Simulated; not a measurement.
# Nd2Au, RPBE: a self-consistent calculation at fixed positions

Program: an electronic-structure code (development build), plane waves with its own PAW datasets. The cell is a known structure type with other elements put in, then strained and with its atoms displaced. It was generated, and needn't be a real material.

## Input

Lengths are in Å, energies in eV and positions fractional. Keys for the starting density, mixing and convergence are left out.

```yaml
crystal:
  lattice:
    - [-0.058355, 3.692998, -0.124828]
    - [3.557033, -0.058355, 0.131635]
    - [1.512916, 2.041519, -6.553373]
  atoms:
    - { symbol: Nd, position: [0.320522, 0.240532, 0.30321] }
    - { symbol: Nd, position: [0.652305, 0.764714, 0.661611] }
    - { symbol: Au, position: [0.982721, 0.995357, 0.009616] }
kpoints:
  mp_grid: { grid: [5, 5, 3], shift: [0.0, 0.5, 0.0] }
magnetization:
  spin_polarized: false
scf:
  occupations: { method: methfessel_paxton, width: 0.0117 }
  lower_state_search: "off"
hamiltonian:
  pseudopotentials: { kind: paw }
  xc: rpbe
basis:
  ecutwfc: 420
```

## Result

- Free energy: -27842.7522 eV per cell, -9280.9174 eV per atom (its zero depends on the PAW datasets)
- Energy extrapolated to zero smearing: -27842.7522 eV per cell
- Valence electrons: 47
- k-points at the start of the run: 38
- Spin: not polarised

Electrons near each atom are the smooth valence density's integral over a sphere (radii in Å: Nd 1.40, Au 1.40). The spheres may overlap, only waves up to 11 Å⁻¹ are summed, and the values aren't ionic charges.

| Atom | Electrons |
|---|---|
| Nd 1 | 11.62 |
| Nd 2 | 11.58 |
| Au 3 | 17.82 |

Long-wave Fourier components of the smooth valence density, as its integral over the cell times exp(-iG·r), in electrons:

| h k l | d, Å | Re | Im |
|---|---|---|---|
| 0 0 1 | 6.533 | 7.04 | -2.15 |
| 1 0 1 | 3.610 | 4.69 | -1.09 |
| 0 1 0 | 3.488 | 14.4 | 0.34 |
| 1 0 0 | 3.487 | 5.46 | 0.77 |
| 0 1 1 | 3.365 | -0.91 | -1.72 |
| 0 0 2 | 3.266 | 3.77 | -3.50 |
| 1 0 2 | 2.910 | 23.2 | 3.58 |
| 0 1 -1 | 2.853 | 21.6 | -0.34 |
| 1 0 -1 | 2.726 | 21.9 | 1.51 |
| 0 1 2 | 2.660 | 18.2 | 0.65 |
| 1 -1 0 | 2.594 | 18.7 | 1.70 |
| 1 1 1 | 2.521 | 17.5 | 2.15 |
| 1 -1 1 | 2.497 | 1.09 | -1.66 |
| 1 1 0 | 2.356 | 0.68 | 0.66 |

This state isn't known to be the ground state.
